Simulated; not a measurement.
# O2SNd2, r2SCAN: a self-consistent calculation at fixed positions

Program: an electronic-structure code (development build), plane waves with its own PAW datasets. The cell matches entry 4124662 of the Crystallography Open Database, at 0.962 times its volume per atom.

## Input

Lengths are in Å, energies in eV and positions fractional. Keys for the starting density, mixing and convergence are left out.

```yaml
crystal:
  lattice:
    - [3.89592332, 0.0, 0.0]
    - [-1.94796166, 3.37397227, 0.0]
    - [0.0, 0.0, 6.70383156]
  atoms:
    - { symbol: O, position: [0.3333, 0.6667, 0.64] }
    - { symbol: O, position: [0.6667, 0.3333, 0.36] }
    - { symbol: S, position: [0.0, 0.0, 0.0] }
    - { symbol: Nd, position: [0.3333, 0.6667, 0.29] }
    - { symbol: Nd, position: [0.6667, 0.3333, 0.71] }
kpoints:
  mp_grid: { grid: [5, 5, 3], shift: [0.0, 0.0, 0.5] }
magnetization:
  spin_polarized: true
scf:
  occupations: { method: fermi_dirac, width: 0.0459 }
hamiltonian:
  pseudopotentials: { kind: paw }
  xc: r2scan
basis:
  ecutwfc: 500
```

## Result

- Free energy: -16745.0369 eV per cell, -3349.0074 eV per atom (its zero depends on the PAW datasets)
- Energy extrapolated to zero smearing: -16745.0369 eV per cell
- Valence electrons: 46
- k-points at the start of the run: 38 (the crystal's symmetry wasn't imposed)
- Spin: collinear
- Total spin moment of the cell: about 6.0 μB

Electrons near each atom are the smooth valence density's integral over a sphere (radii in Å: O 0.95, S 1.32, Nd 1.40). The spheres may overlap, only waves up to 11 Å⁻¹ are summed, and the values aren't ionic charges. The spin moments are the program's own, from other spheres that don't overlap.

| Atom | Electrons | Spin moment, μB |
|---|---|---|
| O 1 | 5.77 | -0.03 |
| O 2 | 5.77 | -0.03 |
| S 3 | 5.44 | -0.04 |
| Nd 4 | 11.60 | 2.88 |
| Nd 5 | 11.60 | 2.88 |

Long-wave Fourier components of the smooth valence density, as its integral over the cell times exp(-iG·r), in electrons:

| h k l | d, Å | Re | Im |
|---|---|---|---|
| 0 0 1 | 6.704 | -7.82 | 0.00 |
| 0 1 0 | 3.374 | -9.24 | 0.00 |
| 1 0 0 | 3.374 | -9.24 | 0.00 |
| 1 -1 0 | 3.374 | -9.25 | 0.00 |
| 0 0 2 | 3.352 | -11.6 | 0.00 |
| 0 1 1 | 3.014 | 12.3 | 0.00 |
| 0 1 -1 | 3.014 | 2.45 | 0.00 |
| 1 0 1 | 3.014 | 2.45 | 0.00 |
| 1 0 -1 | 3.014 | 12.3 | 0.00 |
| 1 -1 1 | 3.014 | 12.3 | 0.00 |
| 1 -1 -1 | 3.014 | 2.46 | 0.00 |
| 0 1 2 | 2.378 | 8.81 | 0.00 |
| 0 1 -2 | 2.378 | 3.74 | 0.00 |
| 1 0 2 | 2.378 | 3.74 | 0.00 |

This state isn't known to be the ground state. An open f shell has many self-consistent states, and a run often ends in a higher one.
